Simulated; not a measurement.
# Na2BC2O6, r2SCAN: a self-consistent calculation at fixed positions

Program: an electronic-structure code (development build), plane waves with its own PAW datasets. The cell is a known structure type with other elements put in, at an estimated volume. It was generated, and needn't be a real material.

## Input

Lengths are in Å, energies in eV and positions fractional. Keys for the starting density, mixing and convergence are left out.

```yaml
crystal:
  lattice:
    - [4.812563, 0.0, 0.0]
    - [-2.406282, 4.167805, 0.0]
    - [-2.406282, 1.389265, 5.325439]
  atoms:
    - { symbol: Na, position: [0.196, 0.804, 0.588] }
    - { symbol: Na, position: [0.804, 0.196, 0.412] }
    - { symbol: B, position: [0.0, 0.0, 0.0] }
    - { symbol: C, position: [0.41, 0.59, 0.23] }
    - { symbol: C, position: [0.59, 0.41, 0.77] }
    - { symbol: O, position: [0.703, 0.682, 0.23] }
    - { symbol: O, position: [0.318, 0.791, 0.23] }
    - { symbol: O, position: [0.209, 0.297, 0.23] }
    - { symbol: O, position: [0.297, 0.318, 0.77] }
    - { symbol: O, position: [0.682, 0.209, 0.77] }
    - { symbol: O, position: [0.791, 0.703, 0.77] }
kpoints:
  mp_grid: { grid: [5, 5, 4], shift: [0.0, 0.0, 0.0] }
magnetization:
  spin_polarized: false
scf:
  occupations: { method: cold, width: 0.0418 }
  lower_state_search: "off"
hamiltonian:
  pseudopotentials: { kind: paw }
  xc: r2scan
basis:
  ecutwfc: 500
```

## Result

- Free energy: -7045.5193 eV per cell, -640.5018 eV per atom (its zero depends on the PAW datasets)
- Energy extrapolated to zero smearing: -7045.5188 eV per cell
- Valence electrons: 65
- k-points at the start of the run: 51
- Spin: not polarised

Electrons near each atom are the smooth valence density's integral over a sphere (radii in Å: Na 1.40, B 1.15, C 1.06, O 0.95). The spheres may overlap, only waves up to 11 Å⁻¹ are summed, and the values aren't ionic charges.

| Atom | Electrons |
|---|---|
| Na 1 | 8.40 |
| Na 2 | 8.40 |
| B 3 | 2.07 |
| C 4 | 6.43 |
| C 5 | 6.43 |
| O 6 | 6.04 |
| O 7 | 6.04 |
| O 8 | 6.04 |
| O 9 | 6.04 |
| O 10 | 6.04 |
| O 11 | 6.04 |

Long-wave Fourier components of the smooth valence density, as its integral over the cell times exp(-iG·r), in electrons:

| h k l | d, Å | Re | Im |
|---|---|---|---|
| 0 0 1 | 5.325 | -6.47 | 0.00 |
| 1 -1 -1 | 4.033 | -2.49 | 0.00 |
| 0 1 0 | 4.033 | -2.49 | 0.00 |
| 1 0 0 | 4.033 | -2.49 | 0.00 |
| 1 0 -1 | 3.695 | 0.87 | 0.00 |
| 1 -1 0 | 3.695 | 0.87 | 0.00 |
| 0 1 1 | 3.695 | 0.87 | 0.00 |
| 1 -1 -2 | 2.884 | -7.12 | 0.00 |
| 0 1 -1 | 2.884 | -7.12 | 0.00 |
| 1 0 1 | 2.884 | -7.12 | 0.00 |
| 0 0 2 | 2.663 | -21.1 | 0.00 |
| 0 1 2 | 2.536 | 21.3 | 0.00 |
| 1 0 -2 | 2.536 | 21.3 | 0.00 |
| 1 -1 1 | 2.536 | 21.3 | 0.00 |

This state isn't known to be the ground state.
